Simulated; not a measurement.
# ISr2N, a composed functional: a self-consistent calculation at fixed positions

Program: an electronic-structure code (development build), plane waves with its own PAW datasets. The cell matches entry 1528373 of the Crystallography Open Database, at 1.043 times its volume per atom.

## Input

Lengths are in Å, energies in eV and positions fractional. Keys for the starting density, mixing and convergence are left out.

```yaml
crystal:
  lattice:
    - [2.03362, 3.522332, 0.0]
    - [-2.03362, 3.522332, 0.0]
    - [-2.03362, 1.174107, 7.813995]
  atoms:
    - { symbol: I, position: [0.0, 0.0, 0.0] }
    - { symbol: Sr, position: [0.2764, 0.4472, 0.8292] }
    - { symbol: Sr, position: [0.7236, 0.5528, 0.1708] }
    - { symbol: "N", position: [0.5, 0.0, 0.5] }
kpoints:
  mp_grid: { grid: [5, 5, 3], shift: [0.0, 0.5, 0.0] }
magnetization:
  spin_polarized: false
scf:
  occupations: { method: fermi_dirac, width: 0.034 }
  lower_state_search: "off"
hamiltonian:
  pseudopotentials: { kind: paw }
  xc: { exchange: { rpw86: 0.63, b88: 0.37 }, correlation: lda }
basis:
  ecutwfc: 420
```

## Result

- Free energy: -15233.3695 eV per cell, -3808.3424 eV per atom (its zero depends on the PAW datasets)
- Energy extrapolated to zero smearing: -15233.3557 eV per cell
- Valence electrons: 42
- k-points at the start of the run: 24
- Spin: not polarised

Electrons near each atom are the smooth valence density's integral over a sphere (radii in Å: I 1.40, Sr 1.40, N 1.02). The spheres may overlap, only waves up to 11 Å⁻¹ are summed, and the values aren't ionic charges.

| Atom | Electrons |
|---|---|
| I 1 | 15.73 |
| Sr 2 | 8.41 |
| Sr 3 | 8.41 |
| N 4 | 4.26 |

Long-wave Fourier components of the smooth valence density, as its integral over the cell times exp(-iG·r), in electrons:

| h k l | d, Å | Re | Im |
|---|---|---|---|
| 0 0 1 | 7.814 | 18.8 | 0.00 |
| 0 0 2 | 3.907 | 10.0 | 0.00 |
| 1 0 0 | 3.483 | 5.72 | 0.00 |
| 1 1 0 | 3.483 | 5.72 | 0.00 |
| 0 1 1 | 3.483 | 5.70 | 0.00 |
| 1 0 -1 | 3.373 | 4.85 | 0.00 |
| 1 1 1 | 3.373 | 4.85 | 0.00 |
| 0 1 0 | 3.373 | 4.85 | 0.00 |
| 1 0 1 | 3.019 | 21.0 | 0.00 |
| 1 1 -1 | 3.019 | 21.0 | 0.00 |
| 0 1 2 | 3.019 | 21.0 | 0.00 |
| 1 0 -2 | 2.816 | 0.16 | 0.00 |
| 0 1 -1 | 2.816 | 0.13 | 0.00 |
| 1 1 2 | 2.816 | 0.16 | 0.00 |

This state isn't known to be the ground state.
